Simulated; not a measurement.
# PtF6Ag, a composed functional: a self-consistent calculation at fixed positions

Program: an electronic-structure code (development build), plane waves with its own PAW datasets. The cell is a known structure type with other elements put in, then strained and with its atoms displaced. It was generated, and needn't be a real material.

## Input

Lengths are in Å, energies in eV and positions fractional. Keys for the starting density, mixing and convergence are left out.

```yaml
crystal:
  lattice:
    - [2.561041, 4.501171, 0.030259]
    - [-2.536978, 4.487279, 0.013223]
    - [0.007739, -2.972928, 4.776542]
  atoms:
    - { symbol: Pt, position: [0.934407, 0.981942, 0.961916] }
    - { symbol: F, position: [0.226851, 0.603791, 0.763647] }
    - { symbol: F, position: [0.875456, 0.211492, 0.747476] }
    - { symbol: F, position: [0.657009, 0.869576, 0.79267] }
    - { symbol: F, position: [0.792843, 0.333362, 0.264875] }
    - { symbol: F, position: [0.148298, 0.740292, 0.254224] }
    - { symbol: F, position: [0.34506, 0.143919, 0.250348] }
    - { symbol: Ag, position: [0.529603, 0.544384, 0.507877] }
kpoints:
  mp_grid: { grid: [3, 3, 2], shift: [0, 0, 0] }
magnetization:
  spin_polarized: false
scf:
  occupations: { method: cold, width: 0.0257 }
hamiltonian:
  pseudopotentials: { kind: paw }
  xc:
    exchange: hjs_pbesol
    correlation: pbesol
    exx: { coeff: 0.228, omega: 0.273 }
basis:
  ecutwfc: 420
```

## Result

The hybrid ran on the mesh above. Its free energy and density were then corrected to a 4×4×4 mesh, by adding the change that a PBEsol run showed between the two meshes.

- Free energy: -24761.5035 eV per cell, -3095.1879 eV per atom (its zero depends on the PAW datasets)
- Valence electrons: 79
- k-points at the start of the run: 10
- Spin: not polarised

Electrons near each atom are the smooth valence density's integral over a sphere (radii in Å: Pt 1.40, F 0.96, Ag 1.40). The spheres may overlap, only waves up to 11 Å⁻¹ are summed, and the values aren't ionic charges.

| Atom | Electrons |
|---|---|
| Pt 1 | 18.59 |
| F 2 | 6.69 |
| F 3 | 6.75 |
| F 4 | 7.30 |
| F 5 | 6.80 |
| F 6 | 6.75 |
| F 7 | 6.65 |
| Ag 8 | 18.55 |

Long-wave Fourier components of the smooth valence density, as its integral over the cell times exp(-iG·r), in electrons:

| h k l | d, Å | Re | Im |
|---|---|---|---|
| 0 0 1 | 4.791 | -0.70 | 3.67 |
| 1 1 -1 | 4.277 | 1.07 | 11.2 |
| 1 0 0 | 4.259 | 1.16 | 7.17 |
| 0 1 0 | 4.227 | -0.13 | 3.76 |
| 1 1 0 | 3.827 | 28.7 | 2.16 |
| 0 1 -1 | 3.769 | 33.0 | -3.08 |
| 1 0 -1 | 3.762 | 32.4 | 0.31 |
| 1 0 1 | 2.809 | 12.3 | 3.68 |
| 1 1 -2 | 2.793 | 16.9 | -4.21 |
| 0 1 1 | 2.788 | 16.1 | 1.42 |
| 2 1 -1 | 2.589 | 6.03 | -1.76 |
| 1 2 -1 | 2.577 | 0.41 | -6.20 |
| 1 -1 0 | 2.549 | 7.23 | 7.51 |
| 1 1 1 | 2.432 | -7.65 | 11.7 |

This state isn't known to be the ground state.
